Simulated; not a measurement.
# O6Ti2Ru2, a composed functional: a self-consistent calculation at fixed positions

Program: an electronic-structure code (development build), plane waves with its own PAW datasets. The cell is a known structure type with other elements put in, at an estimated volume. It was generated, and needn't be a real material.

## Input

Lengths are in Å, energies in eV and positions fractional. Keys for the starting density, mixing and convergence are left out.

```yaml
crystal:
  lattice:
    - [2.37647833, -4.56517551, 0.0]
    - [0.0, 2.901145, -4.2511011]
    - [5.5730527, 0.0, 0.0]
  atoms:
    - { symbol: O, position: [0.823, 0.779, 0.735] }
    - { symbol: O, position: [0.486, 0.044, 0.735] }
    - { symbol: O, position: [0.221, 0.442, 0.735] }
    - { symbol: O, position: [0.177, 0.221, 0.265] }
    - { symbol: O, position: [0.514, 0.956, 0.265] }
    - { symbol: O, position: [0.779, 0.558, 0.265] }
    - { symbol: Ti, position: [0.707, 0.8535, 0.4395] }
    - { symbol: Ti, position: [0.293, 0.1465, 0.5605] }
    - { symbol: Ru, position: [0.2902, 0.6451, 0.0647] }
    - { symbol: Ru, position: [0.7098, 0.3549, 0.9353] }
kpoints:
  mp_grid: { grid: [5, 4, 4], shift: [0.5, 0.0, 0.0] }
magnetization:
  spin_polarized: false
scf:
  occupations: { method: fermi_dirac }
  lower_state_search: "off"
hamiltonian:
  pseudopotentials: { kind: paw }
  xc: { exchange: r2scan, correlation: pbe }
basis:
  ecutwfc: 500
```

## Result

- Free energy: -20205.7536 eV per cell, -2020.5754 eV per atom (its zero depends on the PAW datasets)
- Energy extrapolated to zero smearing: -20205.7179 eV per cell
- Valence electrons: 92
- k-points at the start of the run: 42
- Spin: not polarised

Electrons near each atom are the smooth valence density's integral over a sphere (radii in Å: O 0.95, Ti 1.40, Ru 1.40). The spheres may overlap, only waves up to 11 Å⁻¹ are summed, and the values aren't ionic charges.

| Atom | Electrons |
|---|---|
| O 1 | 5.79 |
| O 2 | 5.79 |
| O 3 | 5.79 |
| O 4 | 5.79 |
| O 5 | 5.79 |
| O 6 | 5.79 |
| Ti 7 | 11.82 |
| Ti 8 | 11.82 |
| Ru 9 | 15.09 |
| Ru 10 | 15.09 |

Long-wave Fourier components of the smooth valence density, as its integral over the cell times exp(-iG·r), in electrons:

| h k l | d, Å | Re | Im |
|---|---|---|---|
| 0 0 1 | 4.715 | 3.03 | 0.00 |
| 0 1 0 | 4.251 | -1.95 | 0.00 |
| 1 0 1 | 4.251 | -1.95 | 0.00 |
| 1 -1 0 | 4.251 | -1.95 | 0.00 |
| 1 -1 1 | 3.771 | -13.8 | 0.00 |
| 0 1 1 | 3.771 | -13.8 | 0.00 |
| 1 0 0 | 3.771 | -13.8 | 0.00 |
| 0 1 -1 | 2.770 | -24.3 | 0.00 |
| 1 0 2 | 2.770 | -24.3 | 0.00 |
| 1 -1 -1 | 2.770 | -24.3 | 0.00 |
| 1 -2 0 | 2.573 | 17.7 | 0.00 |
| 1 1 1 | 2.573 | 17.7 | 0.00 |
| 2 -1 1 | 2.573 | 17.7 | 0.00 |
| 0 1 2 | 2.388 | -0.03 | 0.00 |

This state isn't known to be the ground state.
